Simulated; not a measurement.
# Au4PdRb, a composed functional: a self-consistent calculation at fixed positions

Program: an electronic-structure code (development build), plane waves with its own PAW datasets. The cell is a crystal's, with a point defect. It was generated, and needn't be a real material.

## Input

Lengths are in Å, energies in eV and positions fractional. Keys for the starting density, mixing and convergence are left out.

```yaml
crystal:
  lattice:
    - [5.845255, 0.0146, 0.027104]
    - [-2.909984, 5.036825, 0.008304]
    - [0.020931, 0.019489, 4.527555]
  atoms:
    - { symbol: Au, position: [0.347923, 0.681259, 0.033144] }
    - { symbol: Au, position: [0.635545, 0.30348, 0.006434] }
    - { symbol: Au, position: [0.486075, 0.992097, 0.470876] }
    - { symbol: Pd, position: [0.504421, 0.489947, 0.50116] }
    - { symbol: Au, position: [0.998358, 0.506106, 0.465393] }
    - { symbol: Rb, position: [0.996655, 0.991708, 0.984041] }
kpoints:
  mp_grid: { grid: [4, 4, 4], shift: [0.0, 0.0, 0.0] }
magnetization:
  spin_polarized: false
scf:
  occupations: { method: tetrahedron }
  lower_state_search: "off"
hamiltonian:
  pseudopotentials: { kind: paw }
  xc: { exchange: r2scan, correlation: pbe }
basis:
  ecutwfc: 500
```

## Result

- Free energy: -62910.4012 eV per cell, -10485.0669 eV per atom (its zero depends on the PAW datasets)
- Valence electrons: 103
- k-points at the start of the run: 36
- Spin: not polarised

Electrons near each atom are the smooth valence density's integral over a sphere (radii in Å: Au 1.40, Pd 1.40, Rb 1.40). The spheres may overlap, only waves up to 11 Å⁻¹ are summed, and the values aren't ionic charges.

| Atom | Electrons |
|---|---|
| Au 1 | 17.92 |
| Au 2 | 17.88 |
| Au 3 | 17.93 |
| Pd 4 | 17.22 |
| Au 5 | 17.83 |
| Rb 6 | 7.51 |

Long-wave Fourier components of the smooth valence density, as its integral over the cell times exp(-iG·r), in electrons:

| h k l | d, Å | Re | Im |
|---|---|---|---|
| 1 0 0 | 5.068 | -28.4 | -1.68 |
| 1 -1 0 | 5.047 | -25.6 | -3.04 |
| 0 1 0 | 5.044 | -20.7 | 0.20 |
| 0 0 1 | 4.527 | -8.35 | -9.09 |
| 1 0 1 | 3.397 | -0.26 | 1.96 |
| 0 1 1 | 3.384 | 10.0 | 1.35 |
| 1 -1 1 | 3.376 | 6.31 | 9.11 |
| 1 -1 -1 | 3.364 | 2.98 | -5.46 |
| 1 0 -1 | 3.356 | 3.68 | -1.70 |
| 0 1 -1 | 3.355 | 5.68 | -2.88 |
| 2 -1 0 | 2.922 | 15.2 | 3.36 |
| 1 1 0 | 2.921 | 14.4 | 1.65 |
| 1 -2 0 | 2.909 | 15.2 | 1.57 |
| 2 0 0 | 2.534 | 28.2 | 1.02 |

This state isn't known to be the ground state.
